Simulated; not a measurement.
# Pd3Cm, PBE: a self-consistent calculation at fixed positions

Program: an electronic-structure code (development build), plane waves with its own PAW datasets. The cell is strained, with displaced atoms. It was generated, and needn't be a real material.

## Input

Lengths are in Å, energies in eV and positions fractional. Keys for the starting density, mixing and convergence are left out.

```yaml
crystal:
  lattice:
    - [4.140732, 0.085394, -0.027397]
    - [0.085394, 4.118483, 0.037815]
    - [-0.027397, 0.037815, 3.956637]
  atoms:
    - { symbol: Pd, position: [0.959568, 0.486533, 0.515779] }
    - { symbol: Pd, position: [0.463235, 0.0315, 0.557111] }
    - { symbol: Pd, position: [0.475827, 0.491333, 0.92054] }
    - { symbol: Cm, position: [0.013419, 0.978485, 0.02403] }
kpoints:
  mp_grid: { grid: [4, 5, 5], shift: [0.0, 0.5, 0.0] }
magnetization:
  spin_polarized: true
scf:
  occupations: { method: gaussian, width: 0.1269 }
hamiltonian:
  pseudopotentials: { kind: paw }
  xc: pbe
basis:
  ecutwfc: 420
```

## Result

- Free energy: -37114.6919 eV per cell, -9278.6730 eV per atom (its zero depends on the PAW datasets)
- Energy extrapolated to zero smearing: -37114.6886 eV per cell
- Valence electrons: 72
- k-points at the start of the run: 51
- Spin: collinear
- Total spin moment of the cell: about 7.0 μB

Electrons near each atom are the smooth valence density's integral over a sphere (radii in Å: Pd 1.40, Cm 1.40). The spheres may overlap, only waves up to 11 Å⁻¹ are summed, and the values aren't ionic charges. The spin moments are the program's own, from other spheres that don't overlap.

| Atom | Electrons | Spin moment, μB |
|---|---|---|
| Pd 1 | 17.48 | 0.05 |
| Pd 2 | 17.59 | 0.05 |
| Pd 3 | 17.58 | 0.03 |
| Cm 4 | 15.66 | 6.47 |

Long-wave Fourier components of the smooth valence density, as its integral over the cell times exp(-iG·r), in electrons:

| h k l | d, Å | Re | Im |
|---|---|---|---|
| 1 0 0 | 4.138 | -1.65 | -2.91 |
| 0 1 0 | 4.115 | -2.04 | -3.06 |
| 0 0 1 | 3.956 | -2.64 | 11.1 |
| 1 1 0 | 2.980 | -1.66 | -1.40 |
| 1 0 -1 | 2.880 | -2.67 | 6.81 |
| 0 1 1 | 2.880 | 1.28 | -0.25 |
| 1 -1 0 | 2.859 | -1.19 | -7.44 |
| 1 0 1 | 2.839 | -0.02 | -12.0 |
| 0 1 -1 | 2.825 | -1.43 | 7.52 |
| 1 1 1 | 2.385 | 32.2 | 4.55 |
| 1 1 -1 | 2.376 | 32.9 | 6.29 |
| 1 -1 -1 | 2.343 | 30.7 | 4.88 |
| 1 -1 1 | 2.292 | 31.5 | 3.77 |
| 2 0 0 | 2.069 | 26.9 | 8.65 |

This state isn't known to be the ground state. An open f shell has many self-consistent states, and a run often ends in a higher one.
